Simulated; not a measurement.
# Sn2Al2La, LDA with spin-orbit coupling: a self-consistent calculation at fixed positions

Program: an electronic-structure code (development build), plane waves with its own PAW datasets. The cell is a known structure type with other elements put in, then strained and with its atoms displaced. It was generated, and needn't be a real material.

## Input

Lengths are in Å, energies in eV and positions fractional. Keys for the starting density, mixing and convergence are left out.

```yaml
crystal:
  lattice:
    - [2.283285, 3.966555, -0.008223]
    - [-2.280601, 3.965005, -0.007461]
    - [-0.001244, -0.014778, 7.430959]
  atoms:
    - { symbol: Sn, position: [0.327021, 0.347502, 0.270682] }
    - { symbol: Sn, position: [0.686678, 0.676609, 0.716715] }
    - { symbol: Al, position: [0.316792, 0.343901, 0.631989] }
    - { symbol: Al, position: [0.60545, 0.703145, 0.364429] }
    - { symbol: La, position: [0.019633, 0.991837, 0.996133] }
kpoints:
  mp_grid: { grid: [5, 5, 3], shift: [0.5, 0.0, 0.0] }
magnetization:
  noncollinear: true
  spin_orbit: true
scf:
  occupations: { method: fermi_dirac }
hamiltonian:
  pseudopotentials: { kind: paw_fr }
  xc: lda
basis:
  ecutwfc: 420
```

## Result

- Free energy: -18871.4907 eV per cell, -3774.2981 eV per atom (its zero depends on the PAW datasets)
- Energy extrapolated to zero smearing: -18871.4518 eV per cell
- Valence electrons: 45
- k-points at the start of the run: 38
- Spin: spinor wavefunctions, with every site's spin moment under 0.01 μB

Electrons near each atom are the smooth valence density's integral over a sphere (radii in Å: Sn 1.40, Al 1.40, La 1.40). The spheres may overlap, only waves up to 11 Å⁻¹ are summed, and the values aren't ionic charges.

| Atom | Electrons |
|---|---|
| Sn 1 | 12.53 |
| Sn 2 | 12.54 |
| Al 3 | 2.04 |
| Al 4 | 2.05 |
| La 5 | 8.16 |

Long-wave Fourier components of the smooth valence density, as its integral over the cell times exp(-iG·r), in electrons:

| h k l | d, Å | Re | Im |
|---|---|---|---|
| 0 0 1 | 7.431 | 1.71 | 0.01 |
| 1 1 0 | 3.966 | -6.34 | 0.82 |
| 1 0 0 | 3.957 | -4.14 | -0.68 |
| 0 1 0 | 3.955 | -5.37 | 1.23 |
| 0 0 2 | 3.716 | -13.0 | -1.19 |
| 1 1 -1 | 3.505 | -6.67 | 1.77 |
| 1 0 -1 | 3.496 | 22.4 | -2.29 |
| 0 1 -1 | 3.494 | 21.5 | -1.74 |
| 1 1 1 | 3.493 | 21.2 | -1.65 |
| 1 0 1 | 3.489 | -8.65 | -0.04 |
| 0 1 1 | 3.489 | -7.55 | 0.68 |
| 1 1 -2 | 2.717 | 14.6 | -2.80 |
| 1 0 -2 | 2.712 | 5.17 | -0.58 |
| 0 1 -2 | 2.710 | 6.65 | -0.56 |

This state isn't known to be the ground state.
